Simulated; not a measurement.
# PbO3ZrGa, HSE06: a self-consistent calculation at fixed positions

Program: an electronic-structure code (development build), plane waves with its own PAW datasets. The cell is a crystal's, with a point defect. It was generated, and needn't be a real material.

## Input

Lengths are in Å, energies in eV and positions fractional. Keys for the starting density, mixing and convergence are left out.

```yaml
crystal:
  lattice:
    - [3.190942, 3.26474, 0.027403]
    - [3.123487, -3.197365, -0.052164]
    - [0.017379, -0.055779, -4.584959]
  atoms:
    - { symbol: Pb, position: [0.005532, 0.989269, 0.006376] }
    - { symbol: O, position: [0.467154, 0.017738, 0.500754] }
    - { symbol: O, position: [0.960934, 0.528371, 0.507422] }
    - { symbol: O, position: [0.480602, 0.492426, 0.005094] }
    - { symbol: Zr, position: [0.477027, 0.514391, 0.499493] }
    - { symbol: Ga, position: [0.518931, 0.036446, 0.805179] }
kpoints:
  mp_grid: { grid: [3, 3, 2], shift: [0, 0, 0] }
magnetization:
  spin_polarized: false
scf:
  occupations: { method: fermi_dirac }
hamiltonian:
  pseudopotentials: { kind: paw }
  xc: hse06
total_charge: -1
basis:
  ecutwfc: 420
```

## Result

The hybrid ran on the mesh above. Its free energy and density were then corrected to a 4×4×4 mesh, by adding the change that a PBE run showed between the two meshes.

- Free energy: -21565.2489 eV per cell, -3594.2082 eV per atom (its zero depends on the PAW datasets)
- Valence electrons: 58
- k-points at the start of the run: 10
- Spin: not polarised

Electrons near each atom are the smooth valence density's integral over a sphere (radii in Å: Pb 1.40, O 0.95, Zr 1.40, Ga 1.40). The spheres may overlap, only waves up to 11 Å⁻¹ are summed, and the values aren't ionic charges.

| Atom | Electrons |
|---|---|
| Pb 1 | 12.27 |
| O 2 | 6.22 |
| O 3 | 5.61 |
| O 4 | 5.65 |
| Zr 5 | 10.06 |
| Ga 6 | 14.73 |

Long-wave Fourier components of the smooth valence density, as its integral over the cell times exp(-iG·r), in electrons:

| h k l | d, Å | Re | Im |
|---|---|---|---|
| 0 0 1 | 4.584 | 0.39 | 9.81 |
| 1 0 0 | 4.564 | -14.0 | -0.68 |
| 0 1 0 | 4.468 | 7.22 | -0.90 |
| 1 0 -1 | 3.253 | 7.58 | 9.00 |
| 0 1 1 | 3.236 | 14.8 | 6.98 |
| 1 -1 0 | 3.230 | 0.66 | -3.48 |
| 1 0 1 | 3.216 | 5.12 | -8.48 |
| 0 1 -1 | 3.164 | 10.5 | -9.42 |
| 1 1 0 | 3.157 | 0.56 | 3.76 |
| 1 -1 -1 | 2.671 | 9.67 | 9.72 |
| 1 -1 1 | 2.610 | 11.3 | -7.19 |
| 1 1 1 | 2.610 | 8.32 | -5.72 |
| 1 1 -1 | 2.590 | 13.5 | 10.2 |
| 0 0 2 | 2.292 | 14.3 | 3.98 |

This state isn't known to be the ground state.
